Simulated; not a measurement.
# C2Cs2Ir, LC-ωPBE: a self-consistent calculation at fixed positions

Program: an electronic-structure code (development build), plane waves with its own PAW datasets. The cell is a known structure type with other elements put in, then strained and with its atoms displaced. It was generated, and needn't be a real material.

## Input

Lengths are in Å, energies in eV and positions fractional. Keys for the starting density, mixing and convergence are left out.

```yaml
crystal:
  lattice:
    - [5.691177, 0.057459, 0.06187]
    - [-2.795828, 4.908397, -0.040537]
    - [0.057466, -0.010298, 5.265648]
  atoms:
    - { symbol: C, position: [0.014725, 0.009212, 0.377585] }
    - { symbol: C, position: [0.009403, 0.99193, 0.611461] }
    - { symbol: Cs, position: [0.339013, 0.667545, 0.279168] }
    - { symbol: Cs, position: [0.687338, 0.342945, 0.721947] }
    - { symbol: Ir, position: [0.982527, 0.003375, 0.014043], spin: 1.0 }
kpoints:
  mp_grid: { grid: [4, 4, 4], shift: [0, 0, 0] }
magnetization:
  spin_polarized: true
scf:
  occupations: { method: fermi_dirac }
hamiltonian:
  pseudopotentials: { kind: paw }
  xc: lc_wpbe
basis:
  ecutwfc: 420
```

## Result

- Free energy: -23761.9182 eV per cell, -4752.3836 eV per atom (its zero depends on the PAW datasets)
- Energy extrapolated to zero smearing: -23761.9182 eV per cell
- Valence electrons: 43
- k-points at the start of the run: 36
- Spin: collinear, with every site's spin moment under 0.01 μB

Electrons near each atom are the smooth valence density's integral over a sphere (radii in Å: C 1.06, Cs 1.40, Ir 1.40). The spheres may overlap, only waves up to 11 Å⁻¹ are summed, and the values aren't ionic charges.

| Atom | Electrons |
|---|---|
| C 1 | 4.46 |
| C 2 | 4.30 |
| Cs 3 | 6.70 |
| Cs 4 | 6.70 |
| Ir 5 | 16.08 |

Long-wave Fourier components of the smooth valence density, as its integral over the cell times exp(-iG·r), in electrons:

| h k l | d, Å | Re | Im |
|---|---|---|---|
| 0 0 1 | 5.265 | 7.08 | -1.43 |
| 1 0 0 | 4.973 | 15.4 | 1.48 |
| 0 1 0 | 4.936 | 14.7 | -0.13 |
| 1 -1 0 | 4.887 | 14.6 | 1.64 |
| 1 0 1 | 3.646 | 0.98 | 0.96 |
| 1 -1 1 | 3.619 | 15.5 | 0.23 |
| 0 1 -1 | 3.609 | 1.62 | 1.11 |
| 0 1 1 | 3.593 | 14.9 | -1.70 |
| 1 0 -1 | 3.585 | 15.2 | 2.12 |
| 1 -1 -1 | 3.545 | 1.06 | 3.21 |
| 1 1 0 | 2.874 | 19.1 | -0.13 |
| 2 -1 0 | 2.845 | 18.5 | 0.89 |
| 1 -2 0 | 2.824 | 18.6 | 1.02 |
| 0 0 2 | 2.632 | 4.92 | -1.55 |

This state isn't known to be the ground state.
